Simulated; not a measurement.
# NaCrSe2, B3LYP5: a self-consistent calculation at fixed positions

Program: an electronic-structure code (development build), plane waves with its own PAW datasets. The cell is a known structure type with other elements put in, then strained and with its atoms displaced. It was generated, and needn't be a real material.

## Input

Lengths are in Å, energies in eV and positions fractional. Keys for the starting density, mixing and convergence are left out.

```yaml
crystal:
  lattice:
    - [1.894313, 3.191242, -0.098596]
    - [-1.923701, 3.208209, -0.019832]
    - [-2.063501, 0.945193, 6.996047]
  atoms:
    - { symbol: Na, position: [0.230964, 0.628015, 0.481989] }
    - { symbol: Cr, position: [0.905532, 0.050558, 0.974429], spin: 3.0 }
    - { symbol: Se, position: [0.306758, 0.450822, 0.800317] }
    - { symbol: Se, position: [0.784902, 0.516806, 0.20874] }
kpoints:
  mp_grid: { grid: [6, 6, 3], shift: [0, 0, 0] }
magnetization:
  spin_polarized: true
scf:
  occupations: { method: gaussian, width: 0.1244 }
hamiltonian:
  pseudopotentials: { kind: paw }
  xc: b3lyp5
basis:
  ecutwfc: 420
```

## Result

- Free energy: -15821.9894 eV per cell, -3955.4974 eV per atom (its zero depends on the PAW datasets)
- Energy extrapolated to zero smearing: -15821.9894 eV per cell
- Valence electrons: 55
- k-points at the start of the run: 56
- Spin: collinear
- Total spin moment of the cell: about 3.0 μB

Electrons near each atom are the smooth valence density's integral over a sphere (radii in Å: Na 1.40, Cr 1.40, Se 1.40). The spheres may overlap, only waves up to 11 Å⁻¹ are summed, and the values aren't ionic charges. The spin moments are the program's own, from other spheres that don't overlap.

| Atom | Electrons | Spin moment, μB |
|---|---|---|
| Na 1 | 8.59 | 0.00 |
| Cr 2 | 13.39 | 2.63 |
| Se 3 | 15.49 | -0.05 |
| Se 4 | 15.13 | -0.09 |

Long-wave Fourier components of the smooth valence density, as the integral over the cell of the density times exp(-iG·r), in electrons:

| h k l | d, Å | Re | Im |
|---|---|---|---|
| 0 0 1 | 6.968 | 12.8 | 0.82 |
| 0 0 2 | 3.484 | -3.70 | 5.93 |
| 0 1 1 | 3.260 | 13.2 | -6.08 |
| 1 0 0 | 3.196 | 7.33 | -0.98 |
| 1 1 0 | 3.179 | 10.6 | 8.53 |
| 1 0 -1 | 3.164 | -12.7 | 16.6 |
| 0 1 0 | 3.124 | -17.6 | -0.40 |
| 1 1 1 | 3.026 | -16.5 | 3.06 |
| 0 1 2 | 2.807 | 23.0 | 4.43 |
| 1 1 -1 | 2.774 | 22.8 | -6.43 |
| 1 0 1 | 2.701 | 22.9 | 6.26 |
| 1 0 -2 | 2.644 | -1.81 | -1.62 |
| 0 1 -1 | 2.565 | 2.01 | -10.0 |
| 1 1 2 | 2.495 | 1.64 | 12.1 |

This state isn't known to be the ground state.
